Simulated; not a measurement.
# S2Au2, a composed functional: a self-consistent calculation at fixed positions

Program: an electronic-structure code (development build), plane waves with its own PAW datasets. The cell is a known structure type with other elements put in, at an estimated volume, with no exact symmetry. It was generated, and needn't be a real material.

## Input

Lengths are in Å, energies in eV and positions fractional. Keys for the starting density, mixing and convergence are left out.

```yaml
crystal:
  lattice:
    - [0.00055869, 3.56978935, 0.00265204]
    - [4.03438755, -1.7842583, 0.00428329]
    - [1.66198582, -0.00409407, -5.78604862]
  atoms:
    - { symbol: S, position: [0.215451, 0.365643, 0.23255] }
    - { symbol: S, position: [0.801815, 0.684667, 0.740869] }
    - { symbol: Au, position: [0.472853, 0.99636, 0.485127] }
    - { symbol: Au, position: [0.955499, 0.985926, 0.025556] }
kpoints:
  mp_grid: { grid: [6, 5, 3], shift: [0.0, 0.0, 0.5] }
magnetization:
  spin_polarized: false
scf:
  occupations: { method: fermi_dirac }
  lower_state_search: "off"
hamiltonian:
  pseudopotentials: { kind: paw }
  xc: { exchange: pbe, correlation: lyp }
basis:
  ecutwfc: 420
```

## Result

- Free energy: -28075.8093 eV per cell, -7018.9523 eV per atom (its zero depends on the PAW datasets)
- Energy extrapolated to zero smearing: -28075.7996 eV per cell
- Valence electrons: 50
- k-points at the start of the run: 46
- Spin: not polarised

Electrons near each atom are the smooth valence density's integral over a sphere (radii in Å: S 1.32, Au 1.40). The spheres may overlap, only waves up to 11 Å⁻¹ are summed, and the values aren't ionic charges.

| Atom | Electrons |
|---|---|
| S 1 | 5.41 |
| S 2 | 5.33 |
| Au 3 | 17.84 |
| Au 4 | 17.95 |

Long-wave Fourier components of the smooth valence density, as its integral over the cell times exp(-iG·r), in electrons:

| h k l | d, Å | Re | Im |
|---|---|---|---|
| 0 0 1 | 5.788 | 0.14 | -4.13 |
| 0 1 0 | 3.879 | 24.1 | 2.12 |
| 0 1 1 | 3.731 | -5.71 | -2.14 |
| 1 0 0 | 3.244 | 1.28 | 1.23 |
| 1 -1 0 | 3.242 | 3.75 | 0.92 |
| 1 -1 -1 | 2.980 | 18.8 | 4.55 |
| 1 0 1 | 2.978 | 17.8 | 4.25 |
| 0 0 2 | 2.894 | 17.1 | -2.29 |
| 0 1 -1 | 2.878 | 3.55 | 2.60 |
| 0 1 2 | 2.703 | 22.7 | -0.26 |
| 1 0 -1 | 2.702 | 24.2 | 4.78 |
| 1 -1 1 | 2.698 | 24.0 | 3.44 |
| 1 -1 -2 | 2.296 | -3.05 | 4.77 |
| 1 0 2 | 2.293 | -0.32 | -3.52 |

This state isn't known to be the ground state.
